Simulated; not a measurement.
# SrCdSb2, a composed functional: a self-consistent calculation at fixed positions

Program: an electronic-structure code (development build), plane waves with its own PAW datasets. The cell is a crystal's, with a point defect. It was generated, and needn't be a real material.

## Input

Lengths are in Å, energies in eV and positions fractional. Keys for the starting density, mixing and convergence are left out.

```yaml
crystal:
  lattice:
    - [2.333223, 4.040674, 0.01223]
    - [-2.320444, 4.033297, 0.007236]
    - [0.008296, 0.018668, 7.706204]
  atoms:
    - { symbol: Sr, position: [0.013179, 0.009639, 0.004094] }
    - { symbol: Cd, position: [0.661732, 0.671978, 0.367098] }
    - { symbol: Sb, position: [0.325229, 0.326337, 0.252258] }
    - { symbol: Sb, position: [0.653038, 0.677457, 0.752965] }
kpoints:
  mp_grid: { grid: [5, 5, 3], shift: [0.0, 0.0, 0.5] }
magnetization:
  spin_polarized: false
scf:
  occupations: { method: gaussian, width: 0.0162 }
  lower_state_search: "off"
hamiltonian:
  pseudopotentials: { kind: paw }
  xc: { exchange: { rpbe: 0.16, b88: 0.84 }, correlation: pbesol }
basis:
  ecutwfc: 420
```

## Result

- Free energy: -24871.0963 eV per cell, -6217.7741 eV per atom (its zero depends on the PAW datasets)
- Energy extrapolated to zero smearing: -24871.0956 eV per cell
- Valence electrons: 60
- k-points at the start of the run: 38
- Spin: not polarised

Electrons near each atom are the smooth valence density's integral over a sphere (radii in Å: Sr 1.40, Cd 1.40, Sb 1.40). The spheres may overlap, only waves up to 11 Å⁻¹ are summed, and the values aren't ionic charges.

| Atom | Electrons |
|---|---|
| Sr 1 | 8.06 |
| Cd 2 | 18.74 |
| Sb 3 | 13.21 |
| Sb 4 | 13.00 |

Long-wave Fourier components of the smooth valence density, as the integral over the cell of the density times exp(-iG·r), in electrons:

| h k l | d, Å | Re | Im |
|---|---|---|---|
| 0 0 1 | 7.706 | -3.92 | -14.0 |
| 1 0 0 | 4.037 | -13.4 | 12.0 |
| 1 1 0 | 4.037 | -13.5 | -15.1 |
| 0 1 0 | 4.026 | -11.2 | 13.5 |
| 0 0 2 | 3.853 | -16.8 | 15.7 |
| 1 1 1 | 3.583 | 18.0 | 14.0 |
| 1 0 1 | 3.583 | 2.77 | -4.16 |
| 1 0 -1 | 3.570 | 18.6 | -13.2 |
| 0 1 1 | 3.569 | 1.85 | -3.56 |
| 1 1 -1 | 3.569 | 2.92 | 1.16 |
| 0 1 -1 | 3.568 | 18.5 | -14.1 |
| 1 1 2 | 2.794 | 24.8 | -5.90 |
| 1 0 2 | 2.793 | 2.50 | -8.01 |
| 0 1 2 | 2.785 | 0.95 | -7.86 |

This state isn't known to be the ground state.
